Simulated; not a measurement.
# Cl2O8Cu4As2, PBE +U: a self-consistent calculation at fixed positions

Program: an electronic-structure code (development build), plane waves with its own PAW datasets. The cell is strained, with displaced atoms. It was generated, and needn't be a real material.

## Input

Lengths are in Å, energies in eV and positions fractional. Keys for the starting density, mixing and convergence are left out.

```yaml
crystal:
  lattice:
    - [7.062356, -0.022314, 0.00673]
    - [-0.02138, 6.8002, 0.013824]
    - [-0.094114, 0.010652, 5.045595]
  atoms:
    - { symbol: Cl, position: [0.234029, 0.247982, 0.819609] }
    - { symbol: Cl, position: [0.758982, 0.746507, 0.160306] }
    - { symbol: O, position: [0.201728, 0.536161, 0.307657] }
    - { symbol: O, position: [0.803546, 0.038627, 0.717418] }
    - { symbol: O, position: [0.798538, 0.439263, 0.68873] }
    - { symbol: O, position: [0.202977, 0.9439, 0.308216] }
    - { symbol: Cu, position: [0.997697, 0.000135, 0.015237], spin: 1.0 }
    - { symbol: Cu, position: [0.002955, 0.499421, 0.992237], spin: -1.0 }
    - { symbol: O, position: [0.43826, 0.765374, 0.659921] }
    - { symbol: O, position: [0.552283, 0.254873, 0.330232] }
    - { symbol: O, position: [0.052069, 0.759478, 0.77038] }
    - { symbol: O, position: [0.935208, 0.234098, 0.236638] }
    - { symbol: Cu, position: [0.276912, 0.260913, 0.358993], spin: 1.0 }
    - { symbol: Cu, position: [0.733484, 0.752645, 0.641957], spin: -1.0 }
    - { symbol: As, position: [0.253973, 0.74453, 0.503641] }
    - { symbol: As, position: [0.754857, 0.240483, 0.495153] }
kpoints:
  mp_grid: { grid: [3, 3, 4], shift: [0.0, 0.0, 0.5] }
magnetization:
  spin_polarized: true
scf:
  occupations: { method: fermi_dirac }
hamiltonian:
  pseudopotentials: { kind: paw }
  xc: pbe
  hubbard:
    projectors: all-electron-ortho-atomic
    sites: [{ species: Cu, l: d, u_eff: 2.88 }]
basis:
  ecutwfc: 420
```

## Result

- Free energy: -42900.2870 eV per cell, -2681.2679 eV per atom (its zero depends on the PAW datasets)
- Energy extrapolated to zero smearing: -42900.2207 eV per cell
- Valence electrons: 168
- k-points at the start of the run: 18
- Spin: collinear
- Total spin moment of the cell: about 0.1 μB

Electrons near each atom are the smooth valence density's integral over a sphere (radii in Å: Cl 1.28, O 0.95, Cu 1.40, As 1.40). The spheres may overlap, only waves up to 11 Å⁻¹ are summed, and the values aren't ionic charges. The spin moments are the program's own, from other spheres that don't overlap.

| Atom | Electrons | Spin moment, μB |
|---|---|---|
| Cl 1 | 6.25 | 0.04 |
| Cl 2 | 6.24 | -0.03 |
| O 3 | 5.70 | 0.05 |
| O 4 | 5.67 | -0.06 |
| O 5 | 5.74 | -0.10 |
| O 6 | 5.72 | 0.10 |
| Cu 7 | 18.54 | 0.62 |
| Cu 8 | 18.27 | -0.59 |
| O 9 | 5.95 | -0.02 |
| O 10 | 5.76 | 0.05 |
| O 11 | 5.56 | -0.12 |
| O 12 | 5.63 | 0.07 |
| Cu 13 | 18.50 | 0.58 |
| Cu 14 | 18.29 | -0.57 |
| As 15 | 16.59 | 0.00 |
| As 16 | 16.13 | 0.00 |

Long-wave Fourier components of the smooth valence density, as its integral over the cell times exp(-iG·r), in electrons:

| h k l | d, Å | Re | Im |
|---|---|---|---|
| 1 0 0 | 7.061 | 38.7 | 0.15 |
| 0 1 0 | 6.800 | 0.70 | -0.28 |
| 0 0 1 | 5.046 | -18.5 | -0.47 |
| 1 -1 0 | 4.913 | 6.51 | 2.81 |
| 1 1 0 | 4.883 | -4.92 | 3.36 |
| 1 0 -1 | 4.140 | 66.4 | 0.50 |
| 1 0 1 | 4.071 | 11.5 | 2.22 |
| 0 1 1 | 4.060 | -29.4 | 0.20 |
| 0 1 -1 | 4.044 | 31.1 | 0.55 |
| 1 -1 -1 | 3.547 | 13.4 | 1.37 |
| 2 0 0 | 3.531 | -29.8 | 3.98 |
| 1 1 -1 | 3.525 | -14.3 | 2.86 |
| 1 -1 1 | 3.494 | 5.92 | -2.97 |
| 1 1 1 | 3.493 | -3.89 | -3.50 |

This state isn't known to be the ground state.
